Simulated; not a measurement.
# Mg2F4, r2SCAN: a self-consistent calculation at fixed positions

Program: an electronic-structure code (development build), plane waves with its own PAW datasets. The cell is disordered. It was generated, and needn't be a real material.

## Input

Lengths are in Å, energies in eV and positions fractional. Keys for the starting density, mixing and convergence are left out.

```yaml
crystal:
  lattice:
    - [3.942661, -0.194174, 0.033809]
    - [0.625126, 4.179942, -0.021649]
    - [0.208895, -0.52464, 4.498449]
  atoms:
    - { symbol: Mg, position: [0.417445, 0.50845, 0.581856] }
    - { symbol: Mg, position: [0.10685, 0.126955, 0.02973] }
    - { symbol: F, position: [0.63747, 0.007627, 0.738143] }
    - { symbol: F, position: [0.587503, 0.875722, 0.244665] }
    - { symbol: F, position: [0.589027, 0.47469, 0.069007] }
    - { symbol: F, position: [0.958686, 0.862345, 0.450315] }
kpoints:
  mp_grid: { grid: [5, 4, 4], shift: [0.5, 0.5, 0.0] }
magnetization:
  spin_polarized: false
scf:
  occupations: { method: fermi_dirac, width: 0.0118 }
  lower_state_search: "off"
hamiltonian:
  pseudopotentials: { kind: paw }
  xc: r2scan
basis:
  ecutwfc: 500
```

## Result

- Free energy: -7089.3345 eV per cell, -1181.5558 eV per atom (its zero depends on the PAW datasets)
- Energy extrapolated to zero smearing: -7089.3345 eV per cell
- Valence electrons: 48
- k-points at the start of the run: 40
- Spin: not polarised

Electrons near each atom are the smooth valence density's integral over a sphere (radii in Å: Mg 1.40, F 0.96). The spheres may overlap, only waves up to 11 Å⁻¹ are summed, and the values aren't ionic charges.

| Atom | Electrons |
|---|---|
| Mg 1 | 8.59 |
| Mg 2 | 8.59 |
| F 3 | 6.74 |
| F 4 | 6.76 |
| F 5 | 6.72 |
| F 6 | 6.72 |

Long-wave Fourier components of the smooth valence density, as its integral over the cell times exp(-iG·r), in electrons:

| h k l | d, Å | Re | Im |
|---|---|---|---|
| 0 0 1 | 4.493 | 0.41 | -2.25 |
| 0 1 0 | 4.176 | 6.44 | 2.72 |
| 1 0 0 | 3.918 | -9.39 | 4.06 |
| 0 1 -1 | 3.259 | -1.88 | -8.73 |
| 1 0 1 | 3.065 | 2.61 | -2.60 |
| 1 1 0 | 3.023 | 5.75 | 2.14 |
| 0 1 1 | 2.891 | 6.21 | -11.4 |
| 1 0 -1 | 2.853 | 0.31 | 2.55 |
| 1 -1 0 | 2.716 | 15.5 | 6.74 |
| 1 1 -1 | 2.545 | 4.81 | -17.2 |
| 1 1 1 | 2.473 | -9.32 | -13.1 |
| 1 -1 1 | 2.468 | -1.23 | -5.93 |
| 0 0 2 | 2.247 | 6.54 | -9.31 |
| 1 -1 -1 | 2.203 | 3.73 | 0.57 |

This state isn't known to be the ground state.
